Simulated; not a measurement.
# SrNiO3, a composed functional: a self-consistent calculation at fixed positions

Program: an electronic-structure code (development build), plane waves with its own PAW datasets. The cell is a known structure type with other elements put in, at an estimated volume. It was generated, and needn't be a real material.

## Input

Lengths are in Å, energies in eV and positions fractional. Keys for the starting density, mixing and convergence are left out.

```yaml
crystal:
  lattice:
    - [3.84875778, 0.0, 0.0]
    - [0.0, 3.84875778, 0.0]
    - [0.0, 0.0, 3.84875778]
  atoms:
    - { symbol: Sr, position: [0.5, 0.5, 0.5] }
    - { symbol: Ni, position: [0.0, 0.0, 0.0] }
    - { symbol: O, position: [0.5, 0.0, 0.0] }
    - { symbol: O, position: [0.0, 0.5, 0.0] }
    - { symbol: O, position: [0.0, 0.0, 0.5] }
kpoints:
  mp_grid: { grid: [5, 5, 5], shift: [0.0, 0.0, 0.0] }
magnetization:
  spin_polarized: false
scf:
  occupations: { method: fermi_dirac }
  lower_state_search: "off"
hamiltonian:
  pseudopotentials: { kind: paw }
  xc: { exchange: { b88: 0.64, pbe: 0.36 }, correlation: lyp }
basis:
  ecutwfc: 420
```

## Result

- Free energy: -11104.5546 eV per cell, -2220.9109 eV per atom (its zero depends on the PAW datasets)
- Energy extrapolated to zero smearing: -11104.4351 eV per cell
- Valence electrons: 46
- k-points at the start of the run: 10
- Spin: not polarised

Electrons near each atom are the smooth valence density's integral over a sphere (radii in Å: Sr 1.40, Ni 1.38, O 0.95). The spheres may overlap, only waves up to 11 Å⁻¹ are summed, and the values aren't ionic charges.

| Atom | Electrons |
|---|---|
| Sr 1 | 8.01 |
| Ni 2 | 18.54 |
| O 3 | 5.63 |
| O 4 | 5.63 |
| O 5 | 5.63 |

Long-wave Fourier components of the smooth valence density, as the integral over the cell of the density times exp(-iG·r), in electrons:

| h k l | d, Å | Re | Im |
|---|---|---|---|
| 0 0 1 | 3.849 | 13.8 | 0.00 |
| 0 1 0 | 3.849 | 13.8 | 0.00 |
| 1 0 0 | 3.849 | 13.8 | 0.00 |
| 0 1 1 | 2.721 | 12.6 | 0.00 |
| 0 1 -1 | 2.721 | 12.6 | 0.00 |
| 1 0 1 | 2.721 | 12.6 | 0.00 |
| 1 0 -1 | 2.721 | 12.6 | 0.00 |
| 1 1 0 | 2.721 | 12.6 | 0.00 |
| 1 -1 0 | 2.721 | 12.6 | 0.00 |
| 1 1 1 | 2.222 | -1.97 | 0.00 |
| 1 1 -1 | 2.222 | -1.97 | 0.00 |
| 1 -1 1 | 2.222 | -1.97 | 0.00 |
| 1 -1 -1 | 2.222 | -1.97 | 0.00 |
| 0 0 2 | 1.924 | 20.7 | 0.00 |

This state isn't known to be the ground state. Spin polarisation was switched off, and a magnetic state may lie much lower.
